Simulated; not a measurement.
# Bi2Cu2Se10Rb2, PBE +U: a self-consistent calculation at fixed positions

Program: an electronic-structure code (development build), plane waves with its own PAW datasets. The cell is a known structure type with other elements put in, then strained and with its atoms displaced. It was generated, and needn't be a real material.

## Input

Lengths are in Å, energies in eV and positions fractional. Keys for the starting density, mixing and convergence are left out.

```yaml
crystal:
  lattice:
    - [6.584273, -0.097584, 0.070144]
    - [-0.113408, 7.075793, 0.123049]
    - [-1.915481, 0.17864, 8.954875]
  atoms:
    - { symbol: Bi, position: [0.509325, 0.001157, 0.481227] }
    - { symbol: Bi, position: [0.484797, 0.499163, 0.506861] }
    - { symbol: Cu, position: [0.135157, 0.249407, 0.612328], spin: 1.0 }
    - { symbol: Cu, position: [0.888472, 0.754614, 0.395877], spin: 1.0 }
    - { symbol: Se, position: [0.723874, 0.260202, 0.615817] }
    - { symbol: Se, position: [0.27606, 0.749374, 0.368774] }
    - { symbol: Se, position: [0.697592, 0.270262, 0.888163] }
    - { symbol: Se, position: [0.280179, 0.747617, 0.110027] }
    - { symbol: Se, position: [0.031806, 0.763076, 0.665114] }
    - { symbol: Se, position: [0.95212, 0.253058, 0.343517] }
    - { symbol: Se, position: [0.324768, 0.994597, 0.733502] }
    - { symbol: Se, position: [0.686761, 0.488391, 0.279091] }
    - { symbol: Se, position: [0.694056, 0.021296, 0.292493] }
    - { symbol: Se, position: [0.295595, 0.5103, 0.719632] }
    - { symbol: Rb, position: [0.251576, 0.2251, 0.043376] }
    - { symbol: Rb, position: [0.763533, 0.743895, 0.949844] }
kpoints:
  mp_grid: { grid: [3, 3, 2], shift: [0.5, 0.0, 0.0] }
magnetization:
  spin_polarized: true
scf:
  occupations: { method: gaussian, width: 0.0138 }
hamiltonian:
  pseudopotentials: { kind: paw }
  xc: pbe
  hubbard:
    sites: [{ species: Cu, l: d, u_eff: 4.05 }]
    projectors: all-electron-ortho-atomic
basis:
  ecutwfc: 420
```

## Result

- Free energy: -99264.8183 eV per cell, -6204.0511 eV per atom (its zero depends on the PAW datasets)
- Energy extrapolated to zero smearing: -99264.8177 eV per cell
- Valence electrons: 246
- k-points at the start of the run: 10
- Spin: collinear, with every site's spin moment under 0.01 μB

Electrons near each atom are the smooth valence density's integral over a sphere (radii in Å: Bi 1.40, Cu 1.40, Se 1.40, Rb 1.40). The spheres may overlap, only waves up to 11 Å⁻¹ are summed, and the values aren't ionic charges.

| Atom | Electrons |
|---|---|
| Bi 1 | 13.26 |
| Bi 2 | 13.21 |
| Cu 3 | 18.72 |
| Cu 4 | 18.62 |
| Se 5 | 15.33 |
| Se 6 | 15.41 |
| Se 7 | 14.85 |
| Se 8 | 14.92 |
| Se 9 | 14.95 |
| Se 10 | 15.06 |
| Se 11 | 15.02 |
| Se 12 | 15.07 |
| Se 13 | 15.39 |
| Se 14 | 15.16 |
| Rb 15 | 7.48 |
| Rb 16 | 7.46 |

Long-wave Fourier components of the smooth valence density, as its integral over the cell times exp(-iG·r), in electrons:

| h k l | d, Å | Re | Im |
|---|---|---|---|
| 0 0 1 | 8.971 | -66.1 | 0.06 |
| 0 1 0 | 7.070 | -0.79 | -1.57 |
| 1 0 0 | 6.452 | -4.87 | -1.37 |
| 1 0 -1 | 5.812 | -39.7 | -2.80 |
| 0 1 1 | 5.648 | 27.1 | -0.50 |
| 0 1 -1 | 5.462 | -28.5 | 4.13 |
| 1 -1 0 | 4.822 | -26.7 | -5.97 |
| 1 0 1 | 4.806 | 22.3 | -2.98 |
| 1 1 0 | 4.712 | 27.0 | 4.34 |
| 1 -1 -1 | 4.588 | -17.5 | -11.1 |
| 0 0 2 | 4.485 | -16.5 | 6.12 |
| 1 1 -1 | 4.397 | 14.5 | -0.24 |
| 1 0 -2 | 4.081 | 41.4 | 5.84 |
| 1 1 1 | 3.977 | -7.17 | -10.2 |

This state isn't known to be the ground state.
